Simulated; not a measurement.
# V3OsC4, r2SCAN: a self-consistent calculation at fixed positions

Program: an electronic-structure code (development build), plane waves with its own PAW datasets. The cell is a known structure type with other elements put in, at an estimated volume. It was generated, and needn't be a real material.

## Input

Lengths are in Å, energies in eV and positions fractional. Keys for the starting density, mixing and convergence are left out.

```yaml
crystal:
  lattice:
    - [0.0, 4.235381, 0.0]
    - [3.123796, 0.0, 0.0]
    - [1.561898, 2.11769, -5.842376]
  atoms:
    - { symbol: V, position: [0.5, 0.0, 0.0] }
    - { symbol: V, position: [0.19002, 0.19002, 0.61996] }
    - { symbol: V, position: [0.80998, 0.80998, 0.38004] }
    - { symbol: Os, position: [0.0, 0.5, 0.0] }
    - { symbol: C, position: [0.5298, 0.3708, 0.2584] }
    - { symbol: C, position: [0.2118, 0.3708, 0.2584] }
    - { symbol: C, position: [0.4702, 0.6292, 0.7416] }
    - { symbol: C, position: [0.7882, 0.6292, 0.7416] }
kpoints:
  mp_grid: { grid: [5, 6, 3], shift: [0.0, 0.0, 0.0] }
magnetization:
  spin_polarized: false
scf:
  occupations: { method: tetrahedron }
  lower_state_search: "off"
hamiltonian:
  pseudopotentials: { kind: paw }
  xc: r2scan
basis:
  ecutwfc: 500
```

## Result

- Free energy: -21155.2901 eV per cell, -2644.4113 eV per atom (its zero depends on the PAW datasets)
- Valence electrons: 71
- k-points at the start of the run: 46
- Spin: not polarised

Electrons near each atom are the smooth valence density's integral over a sphere (radii in Å: V 1.40, Os 1.40, C 1.06). The spheres may overlap, only waves up to 11 Å⁻¹ are summed, and the values aren't ionic charges.

| Atom | Electrons |
|---|---|
| V 1 | 12.76 |
| V 2 | 12.52 |
| V 3 | 12.52 |
| Os 4 | 15.60 |
| C 5 | 4.45 |
| C 6 | 4.45 |
| C 7 | 4.45 |
| C 8 | 4.45 |

Long-wave Fourier components of the smooth valence density, as its integral over the cell times exp(-iG·r), in electrons:

| h k l | d, Å | Re | Im |
|---|---|---|---|
| 0 0 1 | 5.842 | 7.65 | 0.00 |
| 1 0 0 | 3.982 | 4.53 | 0.00 |
| 1 0 1 | 3.982 | 4.53 | 0.00 |
| 0 1 0 | 3.018 | -1.02 | 0.00 |
| 0 1 1 | 3.018 | -1.02 | 0.00 |
| 0 0 2 | 2.921 | 9.00 | 0.00 |
| 1 0 2 | 2.867 | -10.2 | 0.00 |
| 1 0 -1 | 2.867 | -10.2 | 0.00 |
| 1 1 1 | 2.514 | 3.92 | 0.00 |
| 1 -1 0 | 2.514 | 3.93 | 0.00 |
| 0 1 2 | 2.437 | -7.21 | 0.00 |
| 0 1 -1 | 2.437 | -7.21 | 0.00 |
| 1 1 0 | 2.309 | -23.0 | 0.00 |
| 1 -1 1 | 2.309 | -23.0 | 0.00 |

This state isn't known to be the ground state.
